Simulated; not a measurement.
# Eu2C4, PBE: a self-consistent calculation at fixed positions

Program: an electronic-structure code (development build), plane waves with its own PAW datasets. The cell is strained, with displaced atoms. It was generated, and needn't be a real material.

## Input

Lengths are in Å, energies in eV and positions fractional. Keys for the starting density, mixing and convergence are left out.

```yaml
crystal:
  lattice:
    - [3.541152, 2.21426, -0.001382]
    - [3.570107, -2.260271, -0.009701]
    - [2.253258, -0.028206, -7.326352]
  atoms:
    - { symbol: Eu, position: [0.171792, 0.834082, 0.748482] }
    - { symbol: Eu, position: [0.810272, 0.188186, 0.23878] }
    - { symbol: C, position: [0.422068, 0.122451, 0.949041] }
    - { symbol: C, position: [0.883348, 0.5586, 0.555685] }
    - { symbol: C, position: [0.564087, 0.858415, 0.05455] }
    - { symbol: C, position: [0.183854, 0.40096, 0.438737] }
kpoints:
  mp_grid: { grid: [5, 5, 3], shift: [0.5, 0.5, 0.5] }
magnetization:
  spin_polarized: false
scf:
  occupations: { method: fermi_dirac }
  lower_state_search: "off"
hamiltonian:
  pseudopotentials: { kind: paw }
  xc: pbe
basis:
  ecutwfc: 420
```

## Result

- Free energy: -18522.8427 eV per cell, -3087.1405 eV per atom (its zero depends on the PAW datasets)
- Energy extrapolated to zero smearing: -18521.9754 eV per cell
- Valence electrons: 50
- k-points at the start of the run: 38
- Spin: not polarised

Electrons near each atom are the smooth valence density's integral over a sphere (radii in Å: Eu 1.40, C 1.06). The spheres may overlap, only waves up to 11 Å⁻¹ are summed, and the values aren't ionic charges.

| Atom | Electrons |
|---|---|
| Eu 1 | 14.60 |
| Eu 2 | 14.63 |
| C 3 | 4.32 |
| C 4 | 3.94 |
| C 5 | 4.33 |
| C 6 | 3.96 |

Long-wave Fourier components of the smooth valence density, as the integral over the cell of the density times exp(-iG·r), in electrons:

| h k l | d, Å | Re | Im |
|---|---|---|---|
| 0 0 1 | 7.323 | 0.99 | -0.17 |
| 0 1 0 | 3.756 | 8.82 | -1.13 |
| 1 0 0 | 3.717 | 7.46 | -0.38 |
| 0 0 2 | 3.661 | -13.8 | -1.75 |
| 0 1 1 | 3.594 | -11.1 | 1.34 |
| 1 0 1 | 3.550 | 11.7 | 2.72 |
| 1 1 1 | 3.501 | 1.11 | -0.87 |
| 1 1 0 | 3.397 | 11.5 | -0.41 |
| 0 1 -1 | 3.137 | 24.8 | -1.32 |
| 1 0 -1 | 3.121 | -23.8 | -0.34 |
| 1 1 2 | 2.965 | -28.1 | -1.42 |
| 0 1 2 | 2.872 | -6.01 | -0.14 |
| 1 0 2 | 2.844 | -4.24 | -1.73 |
| 1 1 -1 | 2.783 | -0.26 | -0.69 |

This state isn't known to be the ground state. Spin polarisation was switched off, and a magnetic state may lie much lower.
